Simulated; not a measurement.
# FeCd3Ba, a composed functional: a self-consistent calculation at fixed positions

Program: an electronic-structure code (development build), plane waves with its own PAW datasets. The cell is a known structure type with other elements put in, at an estimated volume. It was generated, and needn't be a real material.

## Input

Lengths are in Å, energies in eV and positions fractional. Keys for the starting density, mixing and convergence are left out.

```yaml
crystal:
  lattice:
    - [4.740167, 0.0, 0.0]
    - [0.0, 4.740167, 0.0]
    - [0.0, 0.0, 4.740167]
  atoms:
    - { symbol: Fe, position: [0.5, 0.5, 0.5] }
    - { symbol: Cd, position: [0.5, 0.5, 0.0] }
    - { symbol: Cd, position: [0.0, 0.5, 0.5] }
    - { symbol: Cd, position: [0.5, 0.0, 0.5] }
    - { symbol: Ba, position: [0.0, 0.0, 0.0] }
kpoints:
  mp_grid: { grid: [4, 4, 4], shift: [0.5, 0.5, 0.5] }
magnetization:
  spin_polarized: false
scf:
  occupations: { method: fermi_dirac }
  lower_state_search: "off"
hamiltonian:
  pseudopotentials: { kind: paw }
  xc: { exchange: pbe, correlation: lda }
basis:
  ecutwfc: 420
```

## Result

- Free energy: -35446.5325 eV per cell, -7089.3065 eV per atom (its zero depends on the PAW datasets)
- Energy extrapolated to zero smearing: -35446.4705 eV per cell
- Valence electrons: 86
- k-points at the start of the run: 4
- Spin: not polarised

Electrons near each atom are the smooth valence density's integral over a sphere (radii in Å: Fe 1.40, Cd 1.40, Ba 1.40). The spheres may overlap, only waves up to 11 Å⁻¹ are summed, and the values aren't ionic charges.

| Atom | Electrons |
|---|---|
| Fe 1 | 16.33 |
| Cd 2 | 19.09 |
| Cd 3 | 19.09 |
| Cd 4 | 19.09 |
| Ba 5 | 7.49 |

Long-wave Fourier components of the smooth valence density, as its integral over the cell times exp(-iG·r), in electrons:

| h k l | d, Å | Re | Im |
|---|---|---|---|
| 0 0 1 | 4.740 | -24.6 | 0.00 |
| 0 1 0 | 4.740 | -24.6 | 0.00 |
| 1 0 0 | 4.740 | -24.6 | 0.00 |
| 0 1 1 | 3.352 | 1.93 | 0.00 |
| 0 1 -1 | 3.352 | 1.93 | 0.00 |
| 1 0 1 | 3.352 | 1.93 | 0.00 |
| 1 0 -1 | 3.352 | 1.93 | 0.00 |
| 1 1 0 | 3.352 | 1.93 | 0.00 |
| 1 -1 0 | 3.352 | 1.93 | 0.00 |
| 1 1 1 | 2.737 | 29.8 | 0.00 |
| 1 1 -1 | 2.737 | 29.8 | 0.00 |
| 1 -1 1 | 2.737 | 29.8 | 0.00 |
| 1 -1 -1 | 2.737 | 29.8 | 0.00 |
| 0 0 2 | 2.370 | 44.9 | 0.00 |

This state isn't known to be the ground state.
